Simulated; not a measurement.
# Se2LaV, a composed functional: a self-consistent calculation at fixed positions

Program: an electronic-structure code (development build), plane waves with its own PAW datasets. The cell is a known structure type with other elements put in, then strained and with its atoms displaced. It was generated, and needn't be a real material.

## Input

Lengths are in Å, energies in eV and positions fractional. Keys for the starting density, mixing and convergence are left out.

```yaml
crystal:
  lattice:
    - [4.16259, 0.00705, 0.04261]
    - [-2.075189, 3.477085, 0.01231]
    - [0.071926, -2.251176, 7.214617]
  atoms:
    - { symbol: Se, position: [0.262983, 0.504619, 0.712286] }
    - { symbol: Se, position: [0.756728, 0.505967, 0.301649] }
    - { symbol: La, position: [0.410383, 0.987845, 0.517503] }
    - { symbol: V, position: [0.934396, 0.965053, 0.96691] }
kpoints:
  mp_grid: { grid: [5, 5, 3], shift: [0.0, 0.5, 0.5] }
magnetization:
  spin_polarized: false
scf:
  occupations: { method: fermi_dirac }
  lower_state_search: "off"
hamiltonian:
  pseudopotentials: { kind: paw }
  xc: { exchange: rpw86, correlation: lda }
basis:
  ecutwfc: 420
```

## Result

- Free energy: -20412.6832 eV per cell, -5103.1708 eV per atom (its zero depends on the PAW datasets)
- Energy extrapolated to zero smearing: -20412.5695 eV per cell
- Valence electrons: 56
- k-points at the start of the run: 38
- Spin: not polarised

Electrons near each atom are the smooth valence density's integral over a sphere (radii in Å: Se 1.40, La 1.40, V 1.40). The spheres may overlap, only waves up to 11 Å⁻¹ are summed, and the values aren't ionic charges.

| Atom | Electrons |
|---|---|
| Se 1 | 15.40 |
| Se 2 | 15.26 |
| La 3 | 8.56 |
| V 4 | 11.58 |

Long-wave Fourier components of the smooth valence density, as its integral over the cell times exp(-iG·r), in electrons:

| h k l | d, Å | Re | Im |
|---|---|---|---|
| 0 0 1 | 7.235 | -5.58 | 3.76 |
| 0 0 2 | 3.617 | -6.81 | 4.52 |
| 1 0 0 | 3.545 | 3.58 | 0.96 |
| 1 -1 0 | 3.515 | 5.04 | -0.72 |
| 0 1 -1 | 3.426 | 10.7 | -0.79 |
| 1 -1 1 | 3.397 | -9.95 | 7.06 |
| 1 0 -1 | 3.370 | -9.89 | 5.32 |
| 0 1 0 | 3.333 | -9.93 | 3.12 |
| 1 0 1 | 3.025 | 31.8 | 4.47 |
| 1 -1 -1 | 2.970 | 32.4 | 2.43 |
| 0 1 -2 | 2.904 | 29.8 | 0.50 |
| 1 -1 2 | 2.767 | 13.7 | 2.39 |
| 0 1 1 | 2.741 | 9.51 | 2.96 |
| 1 0 -2 | 2.724 | 16.8 | -2.21 |

This state isn't known to be the ground state.
